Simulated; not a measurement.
# InSe8Mo4, PBE: a self-consistent calculation at fixed positions

Program: an electronic-structure code (development build), plane waves with its own PAW datasets. The cell is a known structure type with other elements put in, at an estimated volume. It was generated, and needn't be a real material.

## Input

Lengths are in Å, energies in eV and positions fractional. Keys for the starting density, mixing and convergence are left out.

```yaml
crystal:
  lattice:
    - [0.0, 5.15445, 5.15445]
    - [5.15445, 0.0, 5.15445]
    - [5.15445, 5.15445, 0.0]
  atoms:
    - { symbol: In, position: [0.0, 0.0, 0.0] }
    - { symbol: Se, position: [0.136, 0.136, 0.136] }
    - { symbol: Se, position: [0.592, 0.136, 0.136] }
    - { symbol: Se, position: [0.136, 0.136, 0.592] }
    - { symbol: Se, position: [0.136, 0.592, 0.136] }
    - { symbol: Mo, position: [0.3999, 0.3999, 0.3999] }
    - { symbol: Mo, position: [0.8003, 0.3999, 0.3999] }
    - { symbol: Mo, position: [0.3999, 0.3999, 0.8003] }
    - { symbol: Mo, position: [0.3999, 0.8003, 0.3999] }
    - { symbol: Se, position: [0.6377, 0.6377, 0.6377] }
    - { symbol: Se, position: [0.0869, 0.6377, 0.6377] }
    - { symbol: Se, position: [0.6377, 0.6377, 0.0869] }
    - { symbol: Se, position: [0.6377, 0.0869, 0.6377] }
kpoints:
  mp_grid: { grid: [3, 3, 3], shift: [0.0, 0.0, 0.0] }
magnetization:
  spin_polarized: false
scf:
  occupations: { method: fermi_dirac }
  lower_state_search: "off"
hamiltonian:
  pseudopotentials: { kind: paw }
  xc: pbe
total_charge: 1
basis:
  ecutwfc: 420
```

## Result

- Free energy: -69192.9304 eV per cell, -5322.5331 eV per atom (its zero depends on the PAW datasets)
- Energy extrapolated to zero smearing: -69192.7595 eV per cell
- Valence electrons: 196
- k-points at the start of the run: 4
- Spin: not polarised

Electrons near each atom are the smooth valence density's integral over a sphere (radii in Å: In 1.40, Se 1.40, Mo 1.40). The spheres may overlap, only waves up to 11 Å⁻¹ are summed, and the values aren't ionic charges.

| Atom | Electrons |
|---|---|
| In 1 | 11.84 |
| Se 2 | 15.11 |
| Se 3 | 15.11 |
| Se 4 | 15.11 |
| Se 5 | 15.11 |
| Mo 6 | 12.60 |
| Mo 7 | 12.60 |
| Mo 8 | 12.60 |
| Mo 9 | 12.60 |
| Se 10 | 15.13 |
| Se 11 | 15.13 |
| Se 12 | 15.13 |
| Se 13 | 15.13 |

Long-wave Fourier components of the smooth valence density, as its integral over the cell times exp(-iG·r), in electrons:

| h k l | d, Å | Re | Im |
|---|---|---|---|
| 0 0 1 | 5.952 | -13.4 | -8.92 |
| 0 1 0 | 5.952 | -13.4 | -8.92 |
| 1 0 0 | 5.952 | -13.4 | -8.92 |
| 1 1 1 | 5.952 | -13.4 | 8.92 |
| 0 1 1 | 5.154 | 7.93 | 0.00 |
| 1 0 1 | 5.154 | 7.93 | 0.00 |
| 1 1 0 | 5.154 | 7.93 | 0.00 |
| 0 1 -1 | 3.645 | 14.3 | 0.00 |
| 1 0 -1 | 3.645 | 14.3 | 0.00 |
| 1 1 2 | 3.645 | 14.3 | 0.00 |
| 1 2 1 | 3.645 | 14.3 | 0.00 |
| 1 -1 0 | 3.645 | 14.3 | 0.00 |
| 2 1 1 | 3.645 | 14.3 | 0.00 |
| 0 1 2 | 3.108 | 14.0 | -10.9 |

This state isn't known to be the ground state.
